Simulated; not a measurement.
# Zn8Ti4, r2SCAN: a self-consistent calculation at fixed positions

Program: an electronic-structure code (development build), plane waves with its own PAW datasets. The cell is strained, with displaced atoms. It was generated, and needn't be a real material.

## Input

Lengths are in Å, energies in eV and positions fractional. Keys for the starting density, mixing and convergence are left out.

```yaml
crystal:
  lattice:
    - [2.514656, 4.326284, 0.184404]
    - [-2.595828, 4.373149, 0.069565]
    - [0.186181, 0.237722, 8.501419]
  atoms:
    - { symbol: Zn, position: [0.071491, 0.003872, 0.99219] }
    - { symbol: Zn, position: [0.943336, 0.081571, 0.518024] }
    - { symbol: Zn, position: [0.882457, 0.79619, 0.276061] }
    - { symbol: Zn, position: [0.196922, 0.631158, 0.763249] }
    - { symbol: Zn, position: [0.229481, 0.922092, 0.23799] }
    - { symbol: Zn, position: [0.159808, 0.178382, 0.735216] }
    - { symbol: Zn, position: [0.832307, 0.334213, 0.256871] }
    - { symbol: Zn, position: [0.675111, 0.132429, 0.740964] }
    - { symbol: Ti, position: [0.282058, 0.360701, 0.086696] }
    - { symbol: Ti, position: [0.615471, 0.758948, 0.597868] }
    - { symbol: Ti, position: [0.361506, 0.318394, 0.40793] }
    - { symbol: Ti, position: [0.63052, 0.649008, 0.912618] }
kpoints:
  mp_grid: { grid: [4, 4, 2], shift: [0.0, 0.0, 0.0] }
magnetization:
  spin_polarized: false
scf:
  occupations: { method: fermi_dirac, width: 0.0472 }
  lower_state_search: "off"
hamiltonian:
  pseudopotentials: { kind: paw }
  xc: r2scan
basis:
  ecutwfc: 500
```

## Result

- Free energy: -36620.6715 eV per cell, -3051.7226 eV per atom (its zero depends on the PAW datasets)
- Energy extrapolated to zero smearing: -36620.6220 eV per cell
- Valence electrons: 144
- k-points at the start of the run: 20
- Spin: not polarised

Electrons near each atom are the smooth valence density's integral over a sphere (radii in Å: Zn 1.40, Ti 1.40). The spheres may overlap, only waves up to 11 Å⁻¹ are summed, and the values aren't ionic charges.

| Atom | Electrons |
|---|---|
| Zn 1 | 11.65 |
| Zn 2 | 11.69 |
| Zn 3 | 11.69 |
| Zn 4 | 11.56 |
| Zn 5 | 12.02 |
| Zn 6 | 11.75 |
| Zn 7 | 11.84 |
| Zn 8 | 11.78 |
| Ti 9 | 10.78 |
| Ti 10 | 10.83 |
| Ti 11 | 10.70 |
| Ti 12 | 10.72 |

Long-wave Fourier components of the smooth valence density, as its integral over the cell times exp(-iG·r), in electrons:

| h k l | d, Å | Re | Im |
|---|---|---|---|
| 0 0 1 | 8.484 | -1.58 | 2.32 |
| 0 1 0 | 4.442 | 15.0 | -7.42 |
| 1 0 0 | 4.363 | 15.0 | -7.57 |
| 1 1 0 | 4.344 | 10.2 | -4.32 |
| 0 0 2 | 4.242 | -24.0 | -0.23 |
| 1 0 1 | 3.991 | 0.78 | -22.0 |
| 1 1 1 | 3.960 | 2.30 | -8.10 |
| 0 1 -1 | 3.951 | -4.21 | 3.55 |
| 0 1 1 | 3.919 | -8.29 | 6.96 |
| 1 1 -1 | 3.779 | 3.38 | -5.13 |
| 1 0 -1 | 3.778 | 2.98 | -0.65 |
| 1 0 2 | 3.150 | -9.38 | -0.45 |
| 1 1 2 | 3.127 | -2.03 | -2.83 |
| 0 1 -2 | 3.083 | 4.28 | 5.67 |

This state isn't known to be the ground state.
